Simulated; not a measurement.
# GdTl3, HSE06: a self-consistent calculation at fixed positions

Program: an electronic-structure code (development build), plane waves with its own PAW datasets. The cell matches entry 1523857 of the Crystallography Open Database, at 0.984 times its volume per atom.

## Input

Lengths are in Å, energies in eV and positions fractional. Keys for the starting density, mixing and convergence are left out.

```yaml
crystal:
  lattice:
    - [4.665065, 0.0, 0.0]
    - [0.0, 4.665065, 0.0]
    - [0.0, 0.0, 4.665065]
  atoms:
    - { symbol: Gd, position: [0.0, 0.0, 0.0] }
    - { symbol: Tl, position: [0.0, 0.5, 0.5] }
    - { symbol: Tl, position: [0.5, 0.0, 0.5] }
    - { symbol: Tl, position: [0.5, 0.5, 0.0] }
kpoints:
  mp_grid: { grid: [2, 2, 2], shift: [0, 0, 0] }
magnetization:
  spin_polarized: false
scf:
  occupations: { method: cold, width: 0.2823 }
hamiltonian:
  pseudopotentials: { kind: paw }
  xc: hse06
basis:
  ecutwfc: 420
```

## Result

The hybrid ran on the mesh above. Its free energy and density were then corrected to a 4×4×4 mesh, by adding the change that a PBE run showed between the two meshes.

- Free energy: -43669.7543 eV per cell, -10917.4386 eV per atom (its zero depends on the PAW datasets)
- Valence electrons: 57
- Spin: not polarised

Electrons near each atom are the smooth valence density's integral over a sphere (radii in Å: Gd 1.40, Tl 1.40). The spheres may overlap, only waves up to 11 Å⁻¹ are summed, and the values aren't ionic charges.

| Atom | Electrons |
|---|---|
| Gd 1 | 15.95 |
| Tl 2 | 11.36 |
| Tl 3 | 11.36 |
| Tl 4 | 11.36 |

Long-wave Fourier components of the smooth valence density, as its integral over the cell times exp(-iG·r), in electrons:

| h k l | d, Å | Re | Im |
|---|---|---|---|
| 0 0 1 | 4.665 | 4.24 | 0.00 |
| 0 1 0 | 4.665 | 4.24 | 0.00 |
| 1 0 0 | 4.665 | 4.24 | 0.00 |
| 0 1 1 | 3.299 | 3.77 | 0.00 |
| 0 1 -1 | 3.299 | 3.77 | 0.00 |
| 1 0 1 | 3.299 | 3.77 | 0.00 |
| 1 0 -1 | 3.299 | 3.77 | 0.00 |
| 1 1 0 | 3.299 | 3.77 | 0.00 |
| 1 -1 0 | 3.299 | 3.77 | 0.00 |
| 1 1 1 | 2.693 | 27.8 | 0.00 |
| 1 1 -1 | 2.693 | 27.8 | 0.00 |
| 1 -1 1 | 2.693 | 27.8 | 0.00 |
| 1 -1 -1 | 2.693 | 27.8 | 0.00 |
| 0 0 2 | 2.333 | 23.2 | 0.00 |

This state isn't known to be the ground state.
